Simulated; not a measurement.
# Sn2S2Ni3, PBE +U with spin-orbit coupling: a self-consistent calculation at fixed positions

Program: an electronic-structure code (development build), plane waves with its own PAW datasets. The cell matches entry 1539799 of the Crystallography Open Database, at 1.009 times its volume per atom.

## Input

Lengths are in Å, energies in eV and positions fractional. Keys for the starting density, mixing and convergence are left out.

```yaml
crystal:
  lattice:
    - [2.740524, 1.582241, 4.412394]
    - [-2.740524, 1.582241, 4.412394]
    - [0.0, -3.164483, 4.412394]
  atoms:
    - { symbol: Sn, position: [0.5, 0.5, 0.5] }
    - { symbol: S, position: [0.2178, 0.2178, 0.2178] }
    - { symbol: S, position: [0.7822, 0.7822, 0.7822] }
    - { symbol: Ni, position: [0.5, 0.5, 0.0], spin: 2, spin_axis: [0.45671, 0.6376, -0.62039] }
    - { symbol: Ni, position: [0.0, 0.5, 0.5], spin: 2, spin_axis: [0.45671, 0.6376, -0.62039] }
    - { symbol: Ni, position: [0.5, 0.0, 0.5], spin: 2, spin_axis: [0.45671, 0.6376, -0.62039] }
    - { symbol: Sn, position: [0.0, 0.0, 0.0] }
kpoints:
  mp_grid: { grid: [4, 4, 4], shift: [0.0, 0.0, 0.0] }
magnetization:
  noncollinear: true
  spin_orbit: true
scf:
  occupations: { method: gaussian, width: 0.2446 }
hamiltonian:
  pseudopotentials: { kind: paw_fr }
  xc: pbe
  hubbard:
    projectors: all-electron-ortho-atomic
    sites: [{ species: Ni, l: d, u_eff: 4.14 }]
basis:
  ecutwfc: 420
```

## Result

- Free energy: -31374.1252 eV per cell, -4482.0179 eV per atom (its zero depends on the PAW datasets)
- Energy extrapolated to zero smearing: -31374.0731 eV per cell
- Valence electrons: 94
- k-points at the start of the run: 36
- Spin: spinor wavefunctions
- Total spin moment of the cell: about (0.0, 0.1, -0.3) μB

Electrons near each atom are the smooth valence density's integral over a sphere (radii in Å: Sn 1.40, S 1.32, Ni 1.38). The spheres may overlap, only waves up to 11 Å⁻¹ are summed, and the values aren't ionic charges. The spin moments are the program's own, under a smooth weight round each atom that overlaps its neighbours', so an atom can show some of a neighbour's spin and they needn't add up to the total.

| Atom | Electrons | Spin moment (x, y, z), μB |
|---|---|---|
| Sn 1 | 12.18 | 0.00, 0.00, -0.01 |
| S 2 | 5.49 | 0.00, 0.00, -0.01 |
| S 3 | 5.49 | 0.00, 0.00, -0.01 |
| Ni 4 | 18.06 | 0.01, 0.04, -0.09 |
| Ni 5 | 18.06 | -0.01, 0.00, -0.10 |
| Ni 6 | 18.06 | 0.03, 0.00, -0.09 |
| Sn 7 | 12.19 | 0.00, 0.00, 0.00 |

Eigenvalues of the Hubbard occupation matrices (spin and orbital together):

- Ni 4 3d: 0.70 0.77 0.90 0.91 0.94 0.94 0.95 0.96 0.96 0.97
- Ni 5 3d: 0.70 0.77 0.90 0.91 0.94 0.94 0.95 0.96 0.96 0.97
- Ni 6 3d: 0.70 0.77 0.90 0.91 0.94 0.94 0.95 0.96 0.96 0.97

Long-wave Fourier components of the smooth valence density, as its integral over the cell times exp(-iG·r), in electrons:

| h k l | d, Å | Re | Im |
|---|---|---|---|
| 1 0 0 | 4.468 | -14.1 | 0.00 |
| 0 1 0 | 4.468 | -14.1 | 0.00 |
| 0 0 1 | 4.468 | -14.1 | 0.00 |
| 1 1 1 | 4.412 | 42.5 | 0.00 |
| 0 1 1 | 3.857 | -2.28 | 0.00 |
| 1 0 1 | 3.857 | -2.28 | 0.00 |
| 1 1 0 | 3.857 | -2.28 | 0.00 |
| 1 -1 0 | 2.740 | 6.19 | 0.00 |
| 0 1 -1 | 2.740 | 6.19 | 0.00 |
| 1 0 -1 | 2.740 | 6.19 | 0.00 |
| 2 1 1 | 2.715 | 4.73 | 0.00 |
| 1 2 1 | 2.715 | 4.73 | 0.00 |
| 1 1 2 | 2.715 | 4.73 | 0.00 |
| 1 -1 1 | 2.336 | 36.0 | 0.00 |

This state isn't known to be the ground state.
